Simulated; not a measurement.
# Zn5Eu, ωPBEh: a self-consistent calculation at fixed positions

Program: an electronic-structure code (development build), plane waves with its own PAW datasets. The cell matches entry 1524047 of the Crystallography Open Database, at 1.010 times its volume per atom.

## Input

Lengths are in Å, energies in eV and positions fractional. Keys for the starting density, mixing and convergence are left out.

```yaml
crystal:
  lattice:
    - [5.45527723, 0.0, 0.0]
    - [-2.72763861, 4.72440854, 0.0]
    - [0.0, 0.0, 4.33050883]
  atoms:
    - { symbol: Zn, position: [0.3333, 0.6667, 0.0] }
    - { symbol: Zn, position: [0.6666, 0.3333, 0.0] }
    - { symbol: Eu, position: [0.0, 0.0, 0.0], spin: 7.0 }
    - { symbol: Zn, position: [0.5, 0.0, 0.5] }
    - { symbol: Zn, position: [0.5, 0.5, 0.5] }
    - { symbol: Zn, position: [0.0, 0.5, 0.5] }
kpoints:
  mp_grid: { grid: [4, 4, 4], shift: [0, 0, 0] }
magnetization:
  spin_polarized: true
scf:
  occupations: { method: fermi_dirac, width: 0.0178 }
hamiltonian:
  pseudopotentials: { kind: paw }
  xc: wpbeh
basis:
  ecutwfc: 420
```

## Result

- Free energy: -25359.3624 eV per cell, -4226.5604 eV per atom (its zero depends on the PAW datasets)
- Energy extrapolated to zero smearing: -25359.3615 eV per cell
- Valence electrons: 77
- k-points at the start of the run: 21
- Spin: collinear
- Total spin moment of the cell: about 7.7 μB

Electrons near each atom are the smooth valence density's integral over a sphere (radii in Å: Zn 1.40, Eu 1.40). The spheres may overlap, only waves up to 11 Å⁻¹ are summed, and the values aren't ionic charges. The spin moments are the program's own, from other spheres that don't overlap.

| Atom | Electrons | Spin moment, μB |
|---|---|---|
| Zn 1 | 11.38 | 0.03 |
| Zn 2 | 11.38 | 0.03 |
| Eu 3 | 14.84 | 6.98 |
| Zn 4 | 11.31 | 0.03 |
| Zn 5 | 11.31 | 0.03 |
| Zn 6 | 11.31 | 0.03 |

Long-wave Fourier components of the smooth valence density, as its integral over the cell times exp(-iG·r), in electrons:

| h k l | d, Å | Re | Im |
|---|---|---|---|
| 1 0 0 | 4.724 | -7.32 | 0.00 |
| 1 -1 0 | 4.724 | -7.32 | 0.00 |
| 0 1 0 | 4.724 | -7.31 | 0.00 |
| 0 0 1 | 4.330 | 2.60 | 0.00 |
| 1 0 1 | 3.192 | 10.3 | 0.00 |
| 1 0 -1 | 3.192 | 10.3 | 0.00 |
| 1 -1 1 | 3.192 | 10.3 | 0.00 |
| 1 -1 -1 | 3.192 | 10.3 | 0.00 |
| 0 1 1 | 3.192 | 10.3 | 0.00 |
| 0 1 -1 | 3.192 | 10.3 | 0.00 |
| 2 -1 0 | 2.728 | 16.9 | 0.01 |
| 1 1 0 | 2.728 | 16.9 | 0.01 |
| 1 -2 0 | 2.728 | 16.9 | 0.01 |
| 2 0 0 | 2.362 | 22.2 | 0.00 |

This state isn't known to be the ground state.
